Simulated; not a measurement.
# BaF6Cr, PBE +U: a self-consistent calculation at fixed positions

Program: an electronic-structure code (development build), plane waves with its own PAW datasets. The cell is strained, with displaced atoms. It was generated, and needn't be a real material.

## Input

Lengths are in Å, energies in eV and positions fractional. Keys for the starting density, mixing and convergence are left out.

```yaml
crystal:
  lattice:
    - [3.81386, 2.0589, 2.287945]
    - [-3.730953, 1.90141, 2.300297]
    - [-0.094937, -4.125272, 2.440805]
  atoms:
    - { symbol: Ba, position: [0.508771, 0.49801, 0.491319], spin: 0.0 }
    - { symbol: F, position: [0.251702, 0.883339, 0.250687], spin: 0.0 }
    - { symbol: F, position: [0.258465, 0.248632, 0.894881], spin: 0.0 }
    - { symbol: F, position: [0.897921, 0.262332, 0.241283], spin: 0.0 }
    - { symbol: F, position: [0.731086, 0.115471, 0.747437], spin: 0.0 }
    - { symbol: F, position: [0.09862, 0.747591, 0.729652], spin: 0.0 }
    - { symbol: F, position: [0.72146, 0.766326, 0.099507], spin: 0.0 }
    - { symbol: Cr, position: [0.980613, 0.008568, 0.979863], spin: 3.0 }
kpoints:
  mp_grid: { grid: [4, 4, 4], shift: [0.5, 0.5, 0.0] }
magnetization:
  spin_polarized: true
scf:
  occupations: { method: fermi_dirac }
  lower_state_search: "off"
hamiltonian:
  pseudopotentials: { kind: paw }
  xc: pbe
  hubbard:
    projectors: all-electron-ortho-atomic
    sites: [{ species: Cr, l: d, u: 4.38, j: 0.41 }]
basis:
  ecutwfc: 420
```

## Result

- Free energy: -14181.2953 eV per cell, -1772.6619 eV per atom (its zero depends on the PAW datasets)
- Energy extrapolated to zero smearing: -14181.2950 eV per cell
- Valence electrons: 66
- k-points at the start of the run: 32
- Spin: collinear
- Total spin moment of the cell: about 2.0 μB

Electrons near each atom are the smooth valence density's integral over a sphere (radii in Å: Ba 1.40, F 0.96, Cr 1.40). The spheres may overlap, only waves up to 11 Å⁻¹ are summed, and the values aren't ionic charges. The spin moments are the program's own, from other spheres that don't overlap.

| Atom | Electrons | Spin moment, μB |
|---|---|---|
| Ba 1 | 7.32 | 0.00 |
| F 2 | 6.71 | -0.01 |
| F 3 | 6.79 | 0.00 |
| F 4 | 6.75 | 0.02 |
| F 5 | 6.78 | 0.01 |
| F 6 | 6.72 | 0.01 |
| F 7 | 6.79 | 0.00 |
| Cr 8 | 15.93 | 1.50 |

Eigenvalues of the Hubbard occupation matrices (spin up; spin down):

- Cr 8 3d: 0.29 0.33 0.36 0.97 0.98; 0.13 0.14 0.21 0.29 0.32

Long-wave Fourier components of the smooth valence density, as its integral over the cell times exp(-iG·r), in electrons:

| h k l | d, Å | Re | Im |
|---|---|---|---|
| 1 0 0 | 4.723 | 13.2 | 1.60 |
| 0 0 1 | 4.716 | 14.7 | 1.16 |
| 0 1 0 | 4.634 | 14.8 | -0.58 |
| 1 -1 0 | 3.770 | 10.5 | 1.96 |
| 1 0 -1 | 3.644 | 11.0 | 0.23 |
| 0 1 -1 | 3.515 | 11.4 | -2.93 |
| 0 1 1 | 3.129 | 16.3 | 0.08 |
| 1 0 1 | 3.097 | 13.3 | 2.71 |
| 1 -1 -1 | 2.995 | 12.5 | 2.30 |
| 1 1 0 | 2.982 | 14.3 | 0.54 |
| 1 -1 1 | 2.896 | 15.8 | 4.70 |
| 1 1 -1 | 2.749 | 14.3 | -0.73 |
| 2 0 0 | 2.361 | -6.00 | -0.43 |
| 0 0 2 | 2.358 | -6.58 | 0.41 |

This state isn't known to be the ground state.
